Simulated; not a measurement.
# IrHf2, r2SCAN: a self-consistent calculation at fixed positions

Program: an electronic-structure code (development build), plane waves with its own PAW datasets. The cell is a known structure type with other elements put in, at an estimated volume. It was generated, and needn't be a real material.

## Input

Lengths are in Å, energies in eV and positions fractional. Keys for the starting density, mixing and convergence are left out.

```yaml
crystal:
  lattice:
    - [0.0, 3.27599761, 0.0]
    - [3.27599761, 0.0, 0.0]
    - [1.6379988, 1.6379988, -5.57302427]
  atoms:
    - { symbol: Ir, position: [0.0, 0.0, 0.0] }
    - { symbol: Hf, position: [0.33, 0.33, 0.34] }
    - { symbol: Hf, position: [0.67, 0.67, 0.66] }
kpoints:
  mp_grid: { grid: [6, 6, 3], shift: [0.5, 0.5, 0.0] }
magnetization:
  spin_polarized: false
scf:
  occupations: { method: fermi_dirac }
  lower_state_search: "off"
hamiltonian:
  pseudopotentials: { kind: paw }
  xc: r2scan
basis:
  ecutwfc: 500
```

## Result

- Free energy: -43416.2530 eV per cell, -14472.0843 eV per atom (its zero depends on the PAW datasets)
- Energy extrapolated to zero smearing: -43416.2181 eV per cell
- Valence electrons: 69
- k-points at the start of the run: 33
- Spin: not polarised

Electrons near each atom are the smooth valence density's integral over a sphere (radii in Å: Ir 1.40, Hf 1.40). The spheres may overlap, only waves up to 11 Å⁻¹ are summed, and the values aren't ionic charges.

| Atom | Electrons |
|---|---|
| Ir 1 | 15.79 |
| Hf 2 | 24.03 |
| Hf 3 | 24.03 |

Long-wave Fourier components of the smooth valence density, as the integral over the cell of the density times exp(-iG·r), in electrons:

| h k l | d, Å | Re | Im |
|---|---|---|---|
| 0 0 1 | 5.573 | -9.96 | 0.00 |
| 0 1 1 | 3.143 | -6.82 | 0.00 |
| 1 0 1 | 3.143 | -6.82 | 0.00 |
| 0 1 0 | 3.143 | -6.82 | 0.00 |
| 1 0 0 | 3.143 | -6.82 | 0.00 |
| 0 0 2 | 2.787 | -4.75 | 0.00 |
| 0 1 2 | 2.457 | 37.6 | 0.00 |
| 0 1 -1 | 2.457 | 37.6 | 0.00 |
| 1 0 2 | 2.457 | 37.6 | 0.00 |
| 1 0 -1 | 2.457 | 37.6 | 0.00 |
| 1 1 1 | 2.317 | 35.4 | 0.00 |
| 1 -1 0 | 2.317 | 35.4 | 0.00 |
| 1 1 0 | 2.139 | -7.58 | 0.00 |
| 1 1 2 | 2.139 | -7.57 | 0.00 |

This state isn't known to be the ground state.
